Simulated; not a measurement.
# Se2H2Ca, r2SCAN: a self-consistent calculation at fixed positions

Program: an electronic-structure code (development build), plane waves with its own PAW datasets. The cell is a known structure type with other elements put in, then strained and with its atoms displaced. It was generated, and needn't be a real material.

## Input

Lengths are in Å, energies in eV and positions fractional. Keys for the starting density, mixing and convergence are left out.

```yaml
crystal:
  lattice:
    - [2.192594, 3.979784, 0.016325]
    - [-2.366831, 4.08038, 0.083188]
    - [-0.071517, 0.061454, 5.048683]
  atoms:
    - { symbol: Se, position: [0.336203, 0.343026, 0.471142] }
    - { symbol: Se, position: [0.684846, 0.659604, 0.54514] }
    - { symbol: H, position: [0.342823, 0.345846, 0.140563] }
    - { symbol: H, position: [0.659851, 0.701294, 0.910317] }
    - { symbol: Ca, position: [0.998973, 0.989526, 0.996616] }
kpoints:
  mp_grid: { grid: [5, 5, 4], shift: [0.0, 0.5, 0.5] }
magnetization:
  spin_polarized: false
scf:
  occupations: { method: cold, width: 0.036 }
  lower_state_search: "off"
hamiltonian:
  pseudopotentials: { kind: paw }
  xc: r2scan
basis:
  ecutwfc: 500
```

## Result

- Free energy: -12808.5921 eV per cell, -2561.7184 eV per atom (its zero depends on the PAW datasets)
- Energy extrapolated to zero smearing: -12808.5920 eV per cell
- Valence electrons: 44
- k-points at the start of the run: 50
- Spin: not polarised

Electrons near each atom are the smooth valence density's integral over a sphere (radii in Å: Se 1.40, H 0.66, Ca 1.40). The spheres may overlap, only waves up to 11 Å⁻¹ are summed, and the values aren't ionic charges.

| Atom | Electrons |
|---|---|
| Se 1 | 15.04 |
| Se 2 | 14.97 |
| H 3 | 0.63 |
| H 4 | 0.59 |
| Ca 5 | 8.25 |

Long-wave Fourier components of the smooth valence density, as its integral over the cell times exp(-iG·r), in electrons:

| h k l | d, Å | Re | Im |
|---|---|---|---|
| 0 0 1 | 5.046 | -17.8 | 1.33 |
| 0 1 0 | 4.040 | -7.76 | 0.73 |
| 1 1 0 | 4.026 | -6.64 | 1.52 |
| 1 0 0 | 3.893 | -5.69 | 0.86 |
| 0 1 1 | 3.212 | 12.3 | 0.48 |
| 1 1 1 | 3.184 | 21.2 | -1.44 |
| 1 1 -1 | 3.112 | 10.7 | 0.13 |
| 1 0 -1 | 3.101 | 20.2 | -0.26 |
| 0 1 -1 | 3.099 | 21.9 | 0.99 |
| 1 0 1 | 3.064 | 9.56 | -0.21 |
| 0 0 2 | 2.523 | 22.1 | -1.61 |
| 1 2 0 | 2.357 | 23.3 | -1.20 |
| 1 -1 0 | 2.277 | 22.7 | -1.12 |
| 2 1 0 | 2.270 | 22.6 | -2.29 |

This state isn't known to be the ground state.
